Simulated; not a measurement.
# Ag3Ca3P3, PBE: a self-consistent calculation at fixed positions

Program: an electronic-structure code (development build), plane waves with its own PAW datasets. The cell is a known structure type with other elements put in, at an estimated volume. It was generated, and needn't be a real material.

## Input

Lengths are in Å, energies in eV and positions fractional. Keys for the starting density, mixing and convergence are left out.

```yaml
crystal:
  lattice:
    - [7.087332, 0.0, 0.0]
    - [-3.543666, 6.137813, 0.0]
    - [0.0, 0.0, 4.200848]
  atoms:
    - { symbol: Ag, position: [0.2492, 0.0, 0.0] }
    - { symbol: Ag, position: [0.7508, 0.7508, 0.0] }
    - { symbol: Ag, position: [0.0, 0.2492, 0.0] }
    - { symbol: Ca, position: [0.5854, 0.0, 0.5] }
    - { symbol: Ca, position: [0.4146, 0.4146, 0.5] }
    - { symbol: Ca, position: [0.0, 0.5854, 0.5] }
    - { symbol: P, position: [0.3333, 0.6667, 0.0] }
    - { symbol: P, position: [0.6667, 0.3333, 0.0] }
    - { symbol: P, position: [0.0, 0.0, 0.5] }
kpoints:
  mp_grid: { grid: [3, 3, 4], shift: [0.0, 0.0, 0.0] }
magnetization:
  spin_polarized: false
scf:
  occupations: { method: fermi_dirac }
  lower_state_search: "off"
hamiltonian:
  pseudopotentials: { kind: paw }
  xc: pbe
basis:
  ecutwfc: 420
```

## Result

- Free energy: -30496.2627 eV per cell, -3388.4736 eV per atom (its zero depends on the PAW datasets)
- Energy extrapolated to zero smearing: -30496.2598 eV per cell
- Valence electrons: 102
- k-points at the start of the run: 12
- Spin: not polarised

Electrons near each atom are the smooth valence density's integral over a sphere (radii in Å: Ag 1.40, Ca 1.40, P 1.39). The spheres may overlap, only waves up to 11 Å⁻¹ are summed, and the values aren't ionic charges.

| Atom | Electrons |
|---|---|
| Ag 1 | 18.08 |
| Ag 2 | 18.08 |
| Ag 3 | 18.08 |
| Ca 4 | 8.49 |
| Ca 5 | 8.49 |
| Ca 6 | 8.49 |
| P 7 | 4.49 |
| P 8 | 4.49 |
| P 9 | 4.46 |

Long-wave Fourier components of the smooth valence density, as its integral over the cell times exp(-iG·r), in electrons:

| h k l | d, Å | Re | Im |
|---|---|---|---|
| 1 0 0 | 6.138 | 11.2 | 0.00 |
| 0 1 0 | 6.138 | 11.2 | 0.00 |
| 1 -1 0 | 6.138 | 11.2 | 0.00 |
| 0 0 1 | 4.201 | 27.5 | 0.00 |
| 1 1 0 | 3.544 | -14.3 | -15.8 |
| 2 -1 0 | 3.544 | -14.3 | 15.8 |
| 1 -2 0 | 3.544 | -14.3 | -15.8 |
| 0 1 1 | 3.467 | 13.7 | 0.00 |
| 0 1 -1 | 3.467 | 13.7 | 0.00 |
| 1 0 1 | 3.467 | 13.7 | 0.00 |
| 1 0 -1 | 3.467 | 13.7 | 0.00 |
| 1 -1 1 | 3.467 | 13.7 | 0.00 |
| 1 -1 -1 | 3.467 | 13.7 | 0.00 |
| 2 0 0 | 3.069 | -1.76 | 0.00 |

This state isn't known to be the ground state.
